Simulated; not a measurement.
# TbO2, PBE +U with spin-orbit coupling: a self-consistent calculation at fixed positions

Program: an electronic-structure code (development build), plane waves with its own PAW datasets. The cell is a known structure type with other elements put in, at an estimated volume. It was generated, and needn't be a real material.

## Input

Lengths are in Å, energies in eV and positions fractional. Keys for the starting density, mixing and convergence are left out.

```yaml
crystal:
  lattice:
    - [0.0, 2.56283867, 2.56283867]
    - [2.56283867, 0.0, 2.56283867]
    - [2.56283867, 2.56283867, 0.0]
  atoms:
    - { symbol: Tb, position: [0.0, 0.0, 0.0] }
    - { symbol: O, position: [0.25, 0.25, 0.25] }
    - { symbol: O, position: [0.75, 0.75, 0.75] }
kpoints:
  mp_grid: { grid: [6, 6, 6], shift: [0.0, 0.0, 0.0] }
magnetization:
  noncollinear: true
  spin_orbit: true
scf:
  occupations: { method: fermi_dirac, width: 0.0316 }
hamiltonian:
  pseudopotentials: { kind: paw_fr }
  xc: pbe
  hubbard:
    projectors: all-electron-ortho-atomic
    sites: [{ species: Tb, l: f, u_eff: 6.77 }]
basis:
  ecutwfc: 420
```

## Result

- Free energy: -11086.1121 eV per cell, -3695.3707 eV per atom (its zero depends on the PAW datasets)
- Energy extrapolated to zero smearing: -11086.1044 eV per cell
- Valence electrons: 31
- k-points at the start of the run: 112 (the crystal's symmetry wasn't imposed)
- Spin: spinor wavefunctions, with every site's spin moment under 0.01 μB

Electrons near each atom are the smooth valence density's integral over a sphere (radii in Å: Tb 1.40, O 0.95). The spheres may overlap, only waves up to 11 Å⁻¹ are summed, and the values aren't ionic charges.

| Atom | Electrons |
|---|---|
| Tb 1 | 17.25 |
| O 2 | 5.71 |
| O 3 | 5.71 |

Eigenvalues of the Hubbard occupation matrices (spin and orbital together):

- Tb 1 4f: 0.01 0.01 0.02 0.02 0.04 0.04 0.98 0.98 0.99 0.99 0.99 0.99 1.00 1.00

Long-wave Fourier components of the smooth valence density, as its integral over the cell times exp(-iG·r), in electrons:

| h k l | d, Å | Re | Im |
|---|---|---|---|
| 0 0 1 | 2.959 | 11.5 | 0.00 |
| 0 1 0 | 2.959 | 11.5 | 0.00 |
| 1 0 0 | 2.959 | 11.5 | 0.00 |
| 1 1 1 | 2.959 | 11.5 | 0.00 |
| 0 1 1 | 2.563 | 2.06 | 0.00 |
| 1 0 1 | 2.563 | 2.06 | 0.00 |
| 1 1 0 | 2.563 | 2.06 | 0.00 |
| 1 2 1 | 1.812 | 11.8 | 0.00 |
| 2 1 1 | 1.812 | 11.8 | 0.00 |
| 0 1 -1 | 1.812 | 11.8 | 0.00 |
| 1 0 -1 | 1.812 | 11.8 | 0.00 |
| 1 1 2 | 1.812 | 11.8 | 0.00 |
| 1 -1 0 | 1.812 | 11.8 | 0.00 |
| 0 1 2 | 1.545 | 4.87 | 0.00 |

A later search on this cell and these settings reached a state 1778 meV per atom lower, so the state above isn't the ground state. An open f shell has many self-consistent states, and a run often ends in a higher one.
